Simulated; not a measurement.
# Pt6Cd4As2, a composed functional: a self-consistent calculation at fixed positions

Program: an electronic-structure code (development build), plane waves with its own PAW datasets. The cell is a known structure type with other elements put in, at an estimated volume, with no exact symmetry. It was generated, and needn't be a real material.

## Input

Lengths are in Å, energies in eV and positions fractional. Keys for the starting density, mixing and convergence are left out.

```yaml
crystal:
  lattice:
    - [5.70649559, 3.18519484, 0.03715269]
    - [5.8143701, -3.37162232, 0.02393286]
    - [-0.02992226, -0.01119202, -5.56905906]
  atoms:
    - { symbol: Pt, position: [0.946691, 0.050362, 0.9793] }
    - { symbol: Pt, position: [0.056758, 0.942868, 0.46184] }
    - { symbol: Cd, position: [0.659065, 0.987116, 0.696474] }
    - { symbol: Cd, position: [0.349508, 0.00753, 0.183292] }
    - { symbol: Cd, position: [0.023496, 0.349777, 0.688493] }
    - { symbol: Cd, position: [0.979675, 0.657638, 0.198058] }
    - { symbol: As, position: [0.29876, 0.702448, 0.785471] }
    - { symbol: As, position: [0.699605, 0.301875, 0.298807] }
    - { symbol: Pt, position: [0.421305, 0.343735, 0.01741] }
    - { symbol: Pt, position: [0.577054, 0.671596, 0.486832] }
    - { symbol: Pt, position: [0.680085, 0.564073, 0.001472] }
    - { symbol: Pt, position: [0.32981, 0.425175, 0.493914] }
kpoints:
  mp_grid: { grid: [3, 3, 3], shift: [0.5, 0.5, 0.0] }
magnetization:
  spin_polarized: false
scf:
  occupations: { method: fermi_dirac }
  lower_state_search: "off"
hamiltonian:
  pseudopotentials: { kind: paw }
  xc: { exchange: { rpbe: 0.53, pbe: 0.47 }, correlation: pbesol }
basis:
  ecutwfc: 420
```

## Result

- Free energy: -118078.4705 eV per cell, -9839.8725 eV per atom (its zero depends on the PAW datasets)
- Energy extrapolated to zero smearing: -118078.3937 eV per cell
- Valence electrons: 218
- k-points at the start of the run: 14
- Spin: not polarised

Electrons near each atom are the smooth valence density's integral over a sphere (radii in Å: Pt 1.40, Cd 1.40, As 1.40). The spheres may overlap, only waves up to 11 Å⁻¹ are summed, and the values aren't ionic charges.

| Atom | Electrons |
|---|---|
| Pt 1 | 17.18 |
| Pt 2 | 17.20 |
| Cd 3 | 18.88 |
| Cd 4 | 18.93 |
| Cd 5 | 18.92 |
| Cd 6 | 19.00 |
| As 7 | 14.73 |
| As 8 | 14.95 |
| Pt 9 | 17.28 |
| Pt 10 | 17.25 |
| Pt 11 | 17.26 |
| Pt 12 | 17.31 |

Long-wave Fourier components of the smooth valence density, as its integral over the cell times exp(-iG·r), in electrons:

| h k l | d, Å | Re | Im |
|---|---|---|---|
| 0 1 0 | 5.778 | -7.70 | 1.62 |
| 1 1 0 | 5.758 | 14.4 | 1.05 |
| 1 0 0 | 5.618 | -5.16 | 0.13 |
| 0 0 1 | 5.569 | -0.41 | -4.90 |
| 1 1 -1 | 4.025 | 1.19 | 0.91 |
| 0 1 -1 | 4.013 | -0.99 | -7.03 |
| 0 1 1 | 4.006 | 3.52 | -5.30 |
| 1 1 1 | 3.982 | -0.03 | -2.90 |
| 1 0 -1 | 3.973 | 0.65 | 5.11 |
| 1 0 1 | 3.937 | -1.22 | 7.59 |
| 1 2 0 | 3.361 | 19.6 | -0.35 |
| 1 -1 0 | 3.277 | 12.3 | -0.58 |
| 2 1 0 | 3.266 | 15.4 | 0.33 |
| 0 2 0 | 2.889 | 20.8 | 4.30 |

This state isn't known to be the ground state.
